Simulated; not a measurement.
# SiY, a composed functional: a self-consistent calculation at fixed positions

Program: an electronic-structure code (development build), plane waves with its own PAW datasets. The cell is a known structure type with other elements put in, then strained and with its atoms displaced. It was generated, and needn't be a real material.

## Input

Lengths are in Å, energies in eV and positions fractional. Keys for the starting density, mixing and convergence are left out.

```yaml
crystal:
  lattice:
    - [-0.006418, 2.763816, 2.72067]
    - [2.82948, 0.008554, 2.705698]
    - [2.865129, 2.784493, -0.027095]
  atoms:
    - { symbol: Si, position: [0.024036, 0.995796, 0.983063] }
    - { symbol: "Y", position: [0.50271, 0.493028, 0.51797] }
kpoints:
  mp_grid: { grid: [6, 6, 6], shift: [0.0, 0.5, 0.0] }
magnetization:
  spin_polarized: false
scf:
  occupations: { method: gaussian, width: 0.0495 }
  lower_state_search: "off"
hamiltonian:
  pseudopotentials: { kind: paw }
  xc: { exchange: r2scan, correlation: pbesol }
basis:
  ecutwfc: 500
```

## Result

- Free energy: -4508.6510 eV per cell, -2254.3255 eV per atom (its zero depends on the PAW datasets)
- Energy extrapolated to zero smearing: -4508.6491 eV per cell
- Valence electrons: 15
- k-points at the start of the run: 108
- Spin: not polarised

Electrons near each atom are the smooth valence density's integral over a sphere (radii in Å: Si 1.40, Y 1.40). The spheres may overlap, only waves up to 11 Å⁻¹ are summed, and the values aren't ionic charges.

| Atom | Electrons |
|---|---|
| Si 1 | 3.50 |
| Y 2 | 9.05 |

Long-wave Fourier components of the smooth valence density, as its integral over the cell times exp(-iG·r), in electrons:

| h k l | d, Å | Re | Im |
|---|---|---|---|
| 0 0 1 | 3.243 | -4.32 | 0.81 |
| 1 0 0 | 3.211 | -4.34 | -0.11 |
| 1 1 1 | 3.201 | -4.29 | 0.46 |
| 0 1 0 | 3.189 | -4.27 | -0.22 |
| 0 1 1 | 2.850 | 5.88 | -0.19 |
| 1 0 1 | 2.770 | 5.56 | -0.64 |
| 1 1 0 | 2.727 | 5.43 | 0.00 |
| 1 1 2 | 1.997 | 2.77 | -0.56 |
| 1 0 -1 | 1.985 | 2.76 | 0.27 |
| 1 -1 0 | 1.976 | 2.76 | -0.17 |
| 1 2 1 | 1.956 | 2.70 | -0.12 |
| 0 1 -1 | 1.947 | 2.62 | 0.42 |
| 2 1 1 | 1.939 | 2.59 | -0.27 |
| 0 1 2 | 1.720 | -2.17 | 0.33 |

This state isn't known to be the ground state.
